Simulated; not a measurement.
# ReO6H6, PBE: a self-consistent calculation at fixed positions

Program: an electronic-structure code (development build), plane waves with its own PAW datasets. The system is an isolated atom, molecule or cluster in a periodic box.

## Input

Lengths are in Å, energies in eV and positions fractional. Keys for the starting density, mixing and convergence are left out.

```yaml
crystal:
  lattice:
    - [14.709816, 0.0, 0.0]
    - [0.0, 14.709816, 0.0]
    - [0.0, 0.0, 14.709816]
  atoms:
    - { symbol: Re, position: [0.5, 0.5, 0.5], spin: 2 }
    - { symbol: O, position: [0.652630791, 0.5, 0.5] }
    - { symbol: H, position: [0.680503336, 0.5, 0.559823997] }
    - { symbol: O, position: [0.5, 0.652630791, 0.5] }
    - { symbol: H, position: [0.5, 0.680503336, 0.559823997] }
    - { symbol: O, position: [0.347369209, 0.5, 0.5] }
    - { symbol: H, position: [0.319496664, 0.5, 0.559823997] }
    - { symbol: O, position: [0.5, 0.347369209, 0.5] }
    - { symbol: H, position: [0.5, 0.319496664, 0.559823997] }
    - { symbol: O, position: [0.5, 0.5, 0.652630791] }
    - { symbol: H, position: [0.5, 0.559823997, 0.680503336] }
    - { symbol: O, position: [0.5, 0.5, 0.347369209] }
    - { symbol: H, position: [0.5, 0.559823997, 0.319496664] }
kpoints:
  mp_grid: { grid: [1, 1, 1], shift: [0.0, 0.0, 0.0] }
magnetization:
  spin_polarized: true
scf:
  occupations: { method: gaussian, width: 0.0183 }
hamiltonian:
  pseudopotentials: { kind: paw }
  xc: pbe
basis:
  ecutwfc: 420
```

## Result

- Free energy: -14360.2033 eV per cell, -1104.6310 eV per atom (its zero depends on the PAW datasets)
- Energy extrapolated to zero smearing: -14360.2033 eV per cell
- Valence electrons: 57
- k-points at the start of the run: 1
- Spin: collinear
- Total spin moment of the cell: about 1.0 μB

Electrons near each atom are the smooth valence density's integral over a sphere (radii in Å: Re 1.40, O 0.95, H 0.66). The spheres may overlap, only waves up to 11 Å⁻¹ are summed, and the values aren't ionic charges. The spin moments are the program's own, from other spheres that don't overlap.

| Atom | Electrons | Spin moment, μB |
|---|---|---|
| Re 1 | 12.80 | 0.79 |
| O 2 | 5.67 | -0.01 |
| H 3 | 1.03 | 0.00 |
| O 4 | 5.68 | 0.00 |
| H 5 | 1.04 | 0.00 |
| O 6 | 5.67 | -0.01 |
| H 7 | 1.03 | 0.00 |
| O 8 | 5.67 | 0.01 |
| H 9 | 1.04 | 0.00 |
| O 10 | 5.67 | -0.01 |
| H 11 | 1.04 | 0.00 |
| O 12 | 5.64 | -0.03 |
| H 13 | 1.03 | 0.00 |

Long-wave Fourier components of the smooth valence density, as its integral over the cell times exp(-iG·r), in electrons:

| h k l | d, Å | Re | Im |
|---|---|---|---|
| 0 0 1 | 14.710 | -49.6 | 1.09 |
| 0 1 0 | 14.710 | -49.6 | 0.54 |
| 1 0 0 | 14.710 | -49.7 | 0.00 |
| 0 1 1 | 10.401 | 42.5 | -1.09 |
| 0 1 -1 | 10.401 | 42.5 | 0.54 |
| 1 0 1 | 10.401 | 42.6 | -0.81 |
| 1 0 -1 | 10.401 | 42.6 | 0.81 |
| 1 1 0 | 10.401 | 42.6 | -0.52 |
| 1 -1 0 | 10.401 | 42.6 | 0.52 |
| 1 1 1 | 8.493 | -35.7 | 0.81 |
| 1 1 -1 | 8.493 | -35.7 | -0.28 |
| 1 -1 1 | 8.493 | -35.7 | 0.28 |
| 1 -1 -1 | 8.493 | -35.7 | -0.81 |
| 0 0 2 | 7.355 | 33.9 | -1.89 |

This state isn't known to be the ground state.
